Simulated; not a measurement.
# PaO2, r2SCAN +U: a self-consistent calculation at fixed positions

Program: an electronic-structure code (development build), plane waves with its own PAW datasets. The cell is strained, with displaced atoms. It was generated, and needn't be a real material.

## Input

Lengths are in Å, energies in eV and positions fractional. Keys for the starting density, mixing and convergence are left out.

```yaml
crystal:
  lattice:
    - [-0.04203, 2.773717, 2.748362]
    - [2.79917, -0.041643, 2.747976]
    - [2.773399, 2.74756, -0.015873]
  atoms:
    - { symbol: Pa, position: [0.030505, 0.951294, 0.004614] }
    - { symbol: O, position: [0.213674, 0.230229, 0.250642] }
    - { symbol: O, position: [0.790341, 0.638117, 0.783292] }
kpoints:
  mp_grid: { grid: [6, 6, 6], shift: [0.0, 0.0, 0.0] }
magnetization:
  spin_polarized: false
scf:
  occupations: { method: fermi_dirac, width: 0.026 }
  lower_state_search: "off"
hamiltonian:
  pseudopotentials: { kind: paw }
  xc: r2scan
  hubbard:
    projectors: all-electron-ortho-atomic
    sites: [{ species: Pa, l: f, u_eff: 5.1 }]
basis:
  ecutwfc: 500
```

## Result

- Free energy: -14797.5164 eV per cell, -4932.5055 eV per atom (its zero depends on the PAW datasets)
- Energy extrapolated to zero smearing: -14797.5138 eV per cell
- Valence electrons: 25
- k-points at the start of the run: 112
- Spin: not polarised

Electrons near each atom are the smooth valence density's integral over a sphere (radii in Å: Pa 1.40, O 0.95). The spheres may overlap, only waves up to 11 Å⁻¹ are summed, and the values aren't ionic charges.

| Atom | Electrons |
|---|---|
| Pa 1 | 9.65 |
| O 2 | 5.80 |
| O 3 | 5.79 |

Eigenvalues of the Hubbard occupation matrices (for one spin):

- Pa 1 5f: 0.02 0.03 0.03 0.03 0.04 0.10 0.50

Long-wave Fourier components of the smooth valence density, as the integral over the cell of the density times exp(-iG·r), in electrons:

| h k l | d, Å | Re | Im |
|---|---|---|---|
| 1 0 0 | 3.237 | 7.51 | -1.05 |
| 0 1 0 | 3.237 | 2.59 | 0.51 |
| 0 0 1 | 3.198 | 6.18 | -0.24 |
| 1 1 1 | 3.174 | 4.65 | 0.29 |
| 0 1 1 | 2.807 | -4.20 | -1.46 |
| 1 0 1 | 2.781 | -4.11 | 0.06 |
| 1 1 0 | 2.756 | -3.95 | -2.92 |
| 1 -1 0 | 2.000 | 6.34 | -3.02 |
| 1 0 -1 | 1.972 | 7.50 | 0.30 |
| 0 1 -1 | 1.963 | 6.29 | 3.26 |
| 1 2 1 | 1.961 | 5.77 | 4.35 |
| 2 1 1 | 1.952 | 6.97 | 1.41 |
| 1 1 2 | 1.952 | 7.30 | 1.18 |
| 1 -1 -1 | 1.702 | -1.17 | 0.27 |

This state isn't known to be the ground state.
